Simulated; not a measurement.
# ReAg2Cl6, a composed functional: a self-consistent calculation at fixed positions

Program: an electronic-structure code (development build), plane waves with its own PAW datasets. The cell is a slab in vacuum. It was generated, and needn't be a real material.

## Input

Lengths are in Å, energies in eV and positions fractional. Keys for the starting density, mixing and convergence are left out.

```yaml
crystal:
  lattice:
    - [6.693304, 0.0, 0.0]
    - [3.302112, 5.771837, 0.0]
    - [0.0, 0.0, 16.361692]
  atoms:
    - { symbol: Re, position: [0.299565, 0.366036, 0.166766] }
    - { symbol: Ag, position: [0.951016, 0.063587, 0.242272] }
    - { symbol: Ag, position: [0.668083, 0.63114, 0.070929] }
    - { symbol: Cl, position: [0.136877, 0.156759, 0.11371] }
    - { symbol: Cl, position: [0.572702, 0.056973, 0.232184] }
    - { symbol: Cl, position: [0.582718, 0.200734, 0.046225] }
    - { symbol: Cl, position: [0.5199, 0.557491, 0.202042] }
    - { symbol: Cl, position: [0.047487, 0.66892, 0.082786] }
    - { symbol: Cl, position: [0.047614, 0.493838, 0.275418] }
kpoints:
  mp_grid: { grid: [3, 3, 1], shift: [0.5, 0.0, 0.0] }
magnetization:
  spin_polarized: false
scf:
  occupations: { method: gaussian, width: 0.0268 }
  lower_state_search: "off"
hamiltonian:
  pseudopotentials: { kind: paw }
  xc: { exchange: { rpbe: 0.15, rpw86: 0.85 }, correlation: lda }
basis:
  ecutwfc: 420
```

## Result

- Free energy: -33062.1508 eV per cell, -3673.5723 eV per atom (its zero depends on the PAW datasets)
- Energy extrapolated to zero smearing: -33062.1474 eV per cell
- Valence electrons: 95
- k-points at the start of the run: 5
- Spin: not polarised

Electrons near each atom are the smooth valence density's integral over a sphere (radii in Å: Re 1.40, Ag 1.40, Cl 1.28). The spheres may overlap, only waves up to 11 Å⁻¹ are summed, and the values aren't ionic charges.

| Atom | Electrons |
|---|---|
| Re 1 | 13.64 |
| Ag 2 | 17.80 |
| Ag 3 | 17.79 |
| Cl 4 | 6.28 |
| Cl 5 | 6.35 |
| Cl 6 | 6.18 |
| Cl 7 | 6.26 |
| Cl 8 | 6.27 |
| Cl 9 | 6.25 |

Long-wave Fourier components of the smooth valence density, as its integral over the cell times exp(-iG·r), in electrons:

| h k l | d, Å | Re | Im |
|---|---|---|---|
| 0 0 1 | 16.362 | 44.4 | -69.2 |
| 0 0 2 | 8.181 | -21.3 | -45.6 |
| 1 0 0 | 5.810 | 2.71 | 6.23 |
| 0 1 0 | 5.772 | -7.85 | -9.07 |
| 1 1 0 | 5.771 | -0.69 | 2.06 |
| 1 0 1 | 5.475 | -8.82 | -1.35 |
| 1 0 -1 | 5.475 | -8.67 | 13.8 |
| 0 0 3 | 5.454 | -13.7 | -0.62 |
| 0 1 1 | 5.443 | -23.2 | 2.83 |
| 0 1 -1 | 5.443 | -0.32 | 1.02 |
| 1 1 1 | 5.442 | -1.36 | -6.69 |
| 1 1 -1 | 5.442 | -10.3 | -0.29 |
| 1 0 2 | 4.737 | -15.4 | 16.7 |
| 1 0 -2 | 4.737 | -14.2 | 0.84 |

This state isn't known to be the ground state.
